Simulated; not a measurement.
# Ga2Ge4S8Br2, PBE: a self-consistent calculation at fixed positions

Program: an electronic-structure code (development build), plane waves with its own PAW datasets. The cell is a known structure type with other elements put in, at an estimated volume. It was generated, and needn't be a real material.

## Input

Lengths are in Å, energies in eV and positions fractional. Keys for the starting density, mixing and convergence are left out.

```yaml
crystal:
  lattice:
    - [0.0, 3.644418, 0.0]
    - [9.507813, -1.822209, 0.0]
    - [-4.15852, 1.822209, -9.598957]
  atoms:
    - { symbol: Ga, position: [0.33668, 0.10714, 0.43378] }
    - { symbol: Ga, position: [0.66332, 0.89286, 0.56622] }
    - { symbol: Ge, position: [0.04659, 0.31008, 0.2169] }
    - { symbol: Ge, position: [0.95341, 0.68992, 0.7831] }
    - { symbol: Ge, position: [0.70494, 0.31292, 0.90304] }
    - { symbol: Ge, position: [0.29506, 0.68708, 0.09696] }
    - { symbol: S, position: [0.2123, 0.0764, 0.6518] }
    - { symbol: S, position: [0.7877, 0.9236, 0.3482] }
    - { symbol: S, position: [0.3195, 0.5075, 0.8685] }
    - { symbol: S, position: [0.6805, 0.4925, 0.1315] }
    - { symbol: S, position: [0.1013, 0.1779, 0.9753] }
    - { symbol: S, position: [0.8987, 0.8221, 0.0247] }
    - { symbol: S, position: [0.4634, 0.139, 0.2122] }
    - { symbol: S, position: [0.5366, 0.861, 0.7878] }
    - { symbol: Br, position: [0.89602, 0.32676, 0.53472] }
    - { symbol: Br, position: [0.10398, 0.67324, 0.46528] }
kpoints:
  mp_grid: { grid: [5, 2, 2], shift: [0.0, 0.0, 0.5] }
magnetization:
  spin_polarized: false
scf:
  occupations: { method: methfessel_paxton, width: 0.1349 }
  lower_state_search: "off"
hamiltonian:
  pseudopotentials: { kind: paw }
  xc: pbe
basis:
  ecutwfc: 420
```

## Result

- Free energy: -37532.4163 eV per cell, -2345.7760 eV per atom (its zero depends on the PAW datasets)
- Energy extrapolated to zero smearing: -37532.4119 eV per cell
- Valence electrons: 144
- k-points at the start of the run: 10
- Spin: not polarised

Electrons near each atom are the smooth valence density's integral over a sphere (radii in Å: Ga 1.40, Ge 1.40, S 1.32, Br 1.40). The spheres may overlap, only waves up to 11 Å⁻¹ are summed, and the values aren't ionic charges.

| Atom | Electrons |
|---|---|
| Ga 1 | 12.04 |
| Ga 2 | 12.04 |
| Ge 3 | 12.77 |
| Ge 4 | 12.77 |
| Ge 5 | 12.75 |
| Ge 6 | 12.75 |
| S 7 | 5.34 |
| S 8 | 5.34 |
| S 9 | 5.25 |
| S 10 | 5.25 |
| S 11 | 5.28 |
| S 12 | 5.28 |
| S 13 | 5.28 |
| S 14 | 5.28 |
| Br 15 | 6.10 |
| Br 16 | 6.10 |

Long-wave Fourier components of the smooth valence density, as its integral over the cell times exp(-iG·r), in electrons:

| h k l | d, Å | Re | Im |
|---|---|---|---|
| 0 0 1 | 9.599 | 6.73 | 0.00 |
| 0 1 0 | 8.724 | 3.98 | 0.00 |
| 0 1 -1 | 8.305 | -12.0 | 0.00 |
| 0 1 1 | 5.465 | -41.8 | 0.00 |
| 0 1 -2 | 5.160 | -4.01 | 0.00 |
| 0 0 2 | 4.800 | 7.35 | 0.00 |
| 0 2 -1 | 4.745 | -13.5 | 0.00 |
| 0 2 0 | 4.362 | -26.5 | 0.00 |
| 0 2 -2 | 4.153 | 0.17 | 0.00 |
| 0 1 2 | 3.639 | 21.8 | 0.00 |
| 1 0 0 | 3.560 | 7.65 | 0.00 |
| 1 -1 1 | 3.560 | 7.65 | 0.00 |
| 0 1 -3 | 3.485 | -18.6 | 0.00 |
| 0 2 1 | 3.484 | -20.9 | 0.00 |

This state isn't known to be the ground state.
